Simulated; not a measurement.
# Se2Si4, BLYP: a self-consistent calculation at fixed positions

Program: an electronic-structure code (development build), plane waves with its own PAW datasets. The cell is a known structure type with other elements put in, at an estimated volume. It was generated, and needn't be a real material.

## Input

Lengths are in Å, energies in eV and positions fractional. Keys for the starting density, mixing and convergence are left out.

```yaml
crystal:
  lattice:
    - [0.0, 4.992089, 0.0]
    - [0.0, -2.496044, 4.606097]
    - [4.340169, 2.496044, 0.0]
  atoms:
    - { symbol: Se, position: [0.0, 0.0, 0.0] }
    - { symbol: Se, position: [0.25, 0.5, 0.5] }
    - { symbol: Si, position: [0.67, 0.0, 0.66] }
    - { symbol: Si, position: [0.33, 0.0, 0.34] }
    - { symbol: Si, position: [0.58, 0.5, 0.84] }
    - { symbol: Si, position: [0.92, 0.5, 0.16] }
kpoints:
  mp_grid: { grid: [5, 4, 4], shift: [0.5, 0.5, 0.0] }
magnetization:
  spin_polarized: false
scf:
  occupations: { method: methfessel_paxton, width: 0.0448 }
  lower_state_search: "off"
hamiltonian:
  pseudopotentials: { kind: paw }
  xc: blyp
basis:
  ecutwfc: 420
```

## Result

- Free energy: -13512.5550 eV per cell, -2252.0925 eV per atom (its zero depends on the PAW datasets)
- Energy extrapolated to zero smearing: -13512.5549 eV per cell
- Valence electrons: 48
- k-points at the start of the run: 40
- Spin: not polarised

Electrons near each atom are the smooth valence density's integral over a sphere (radii in Å: Se 1.40, Si 1.40). The spheres may overlap, only waves up to 11 Å⁻¹ are summed, and the values aren't ionic charges.

| Atom | Electrons |
|---|---|
| Se 1 | 15.14 |
| Se 2 | 15.14 |
| Si 3 | 3.10 |
| Si 4 | 3.10 |
| Si 5 | 3.10 |
| Si 6 | 3.10 |

Long-wave Fourier components of the smooth valence density, as its integral over the cell times exp(-iG·r), in electrons:

| h k l | d, Å | Re | Im |
|---|---|---|---|
| 1 0 1 | 3.917 | 10.8 | 10.8 |
| 1 0 0 | 3.917 | 10.7 | -10.7 |
| 1 -1 0 | 3.917 | 10.7 | 10.7 |
| 1 -1 1 | 3.917 | 10.7 | -10.7 |
| 0 1 1 | 3.159 | 19.9 | 0.00 |
| 0 1 -1 | 3.159 | 19.9 | 0.00 |
| 1 1 0 | 2.504 | 9.14 | 9.14 |
| 1 1 1 | 2.504 | 9.14 | -9.14 |
| 1 -2 0 | 2.504 | 9.13 | -9.13 |
| 1 -2 1 | 2.504 | 9.14 | 9.14 |
| 1 0 2 | 2.416 | 10.1 | -10.1 |
| 1 0 -1 | 2.416 | 10.2 | 10.2 |
| 1 -1 2 | 2.416 | 10.2 | 10.2 |
| 1 -1 -1 | 2.416 | 10.2 | -10.2 |

This state isn't known to be the ground state.
